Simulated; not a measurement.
# SnCuSc, r2SCAN: a self-consistent calculation at fixed positions

Program: an electronic-structure code (development build), plane waves with its own PAW datasets. The cell is a known structure type with other elements put in, at an estimated volume. It was generated, and needn't be a real material.

## Input

Lengths are in Å, energies in eV and positions fractional. Keys for the starting density, mixing and convergence are left out.

```yaml
crystal:
  lattice:
    - [0.0, 3.159914, 3.159914]
    - [3.159914, 0.0, 3.159914]
    - [3.159914, 3.159914, 0.0]
  atoms:
    - { symbol: Sn, position: [0.0, 0.0, 0.0] }
    - { symbol: Cu, position: [0.75, 0.75, 0.75] }
    - { symbol: Sc, position: [0.5, 0.5, 0.5] }
kpoints:
  mp_grid: { grid: [5, 5, 5], shift: [0.0, 0.0, 0.0] }
magnetization:
  spin_polarized: false
scf:
  occupations: { method: gaussian, width: 0.032 }
  lower_state_search: "off"
hamiltonian:
  pseudopotentials: { kind: paw }
  xc: r2scan
basis:
  ecutwfc: 500
```

## Result

- Free energy: -14812.2397 eV per cell, -4937.4132 eV per atom (its zero depends on the PAW datasets)
- Energy extrapolated to zero smearing: -14812.2393 eV per cell
- Valence electrons: 44
- k-points at the start of the run: 10
- Spin: not polarised

Electrons near each atom are the smooth valence density's integral over a sphere (radii in Å: Sn 1.40, Cu 1.40, Sc 1.40). The spheres may overlap, only waves up to 11 Å⁻¹ are summed, and the values aren't ionic charges.

| Atom | Electrons |
|---|---|
| Sn 1 | 12.36 |
| Cu 2 | 18.71 |
| Sc 3 | 9.43 |

Long-wave Fourier components of the smooth valence density, as the integral over the cell of the density times exp(-iG·r), in electrons:

| h k l | d, Å | Re | Im |
|---|---|---|---|
| 0 0 1 | 3.649 | 2.27 | 15.8 |
| 0 1 0 | 3.649 | 2.27 | 15.8 |
| 1 0 0 | 3.649 | 2.27 | 15.8 |
| 1 1 1 | 3.649 | 2.27 | -15.8 |
| 0 1 1 | 3.160 | 0.13 | 0.00 |
| 1 0 1 | 3.160 | 0.13 | 0.00 |
| 1 1 0 | 3.160 | 0.13 | 0.00 |
| 0 1 -1 | 2.234 | 22.9 | 0.00 |
| 1 0 -1 | 2.234 | 22.9 | 0.00 |
| 1 1 2 | 2.234 | 22.9 | 0.00 |
| 1 2 1 | 2.234 | 22.9 | 0.00 |
| 1 -1 0 | 2.234 | 22.9 | 0.00 |
| 2 1 1 | 2.234 | 22.9 | 0.00 |
| 0 1 2 | 1.905 | 1.02 | -10.8 |

This state isn't known to be the ground state.
